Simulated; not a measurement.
# YC2, BLYP: a self-consistent calculation at fixed positions

Program: an electronic-structure code (development build), plane waves with its own PAW datasets. The cell matches entry 1532420 of the Crystallography Open Database, at 0.978 times its volume per atom.

## Input

Lengths are in Å, energies in eV and positions fractional. Keys for the starting density, mixing and convergence are left out.

```yaml
crystal:
  lattice:
    - [0.0, 3.649271, 0.0]
    - [3.649271, 0.0, 0.0]
    - [1.824636, 1.824636, -3.070684]
  atoms:
    - { symbol: "Y", position: [0.0, 0.0, 0.0] }
    - { symbol: C, position: [0.3951, 0.3951, 0.2098] }
    - { symbol: C, position: [0.6049, 0.6049, 0.7902] }
kpoints:
  mp_grid: { grid: [6, 6, 6], shift: [0.0, 0.0, 0.5] }
magnetization:
  spin_polarized: false
scf:
  occupations: { method: gaussian, width: 0.036 }
  lower_state_search: "off"
hamiltonian:
  pseudopotentials: { kind: paw }
  xc: blyp
basis:
  ecutwfc: 420
```

## Result

- Free energy: -4365.7166 eV per cell, -1455.2389 eV per atom (its zero depends on the PAW datasets)
- Energy extrapolated to zero smearing: -4365.7162 eV per cell
- Valence electrons: 19
- k-points at the start of the run: 28
- Spin: not polarised

Electrons near each atom are the smooth valence density's integral over a sphere (radii in Å: Y 1.40, C 1.06). The spheres may overlap, only waves up to 11 Å⁻¹ are summed, and the values aren't ionic charges.

| Atom | Electrons |
|---|---|
| Y 1 | 8.95 |
| C 2 | 4.31 |
| C 3 | 4.31 |

Long-wave Fourier components of the smooth valence density, as its integral over the cell times exp(-iG·r), in electrons:

| h k l | d, Å | Re | Im |
|---|---|---|---|
| 0 1 0 | 3.137 | 1.59 | 0.00 |
| 0 1 1 | 3.137 | 1.59 | 0.00 |
| 1 0 0 | 3.137 | 1.59 | 0.00 |
| 1 0 1 | 3.137 | 1.59 | 0.00 |
| 0 0 1 | 3.071 | 6.33 | 0.00 |
| 1 1 1 | 2.580 | 8.51 | 0.00 |
| 1 -1 0 | 2.580 | 8.51 | 0.00 |
| 1 1 0 | 1.976 | 3.37 | 0.00 |
| 1 -1 1 | 1.976 | 3.37 | 0.00 |
| 1 -1 -1 | 1.976 | 3.37 | 0.00 |
| 1 1 2 | 1.976 | 3.37 | 0.00 |
| 0 2 1 | 1.825 | 4.33 | 0.00 |
| 2 0 1 | 1.825 | 4.33 | 0.00 |
| 0 1 2 | 1.785 | 2.81 | 0.00 |

This state isn't known to be the ground state.
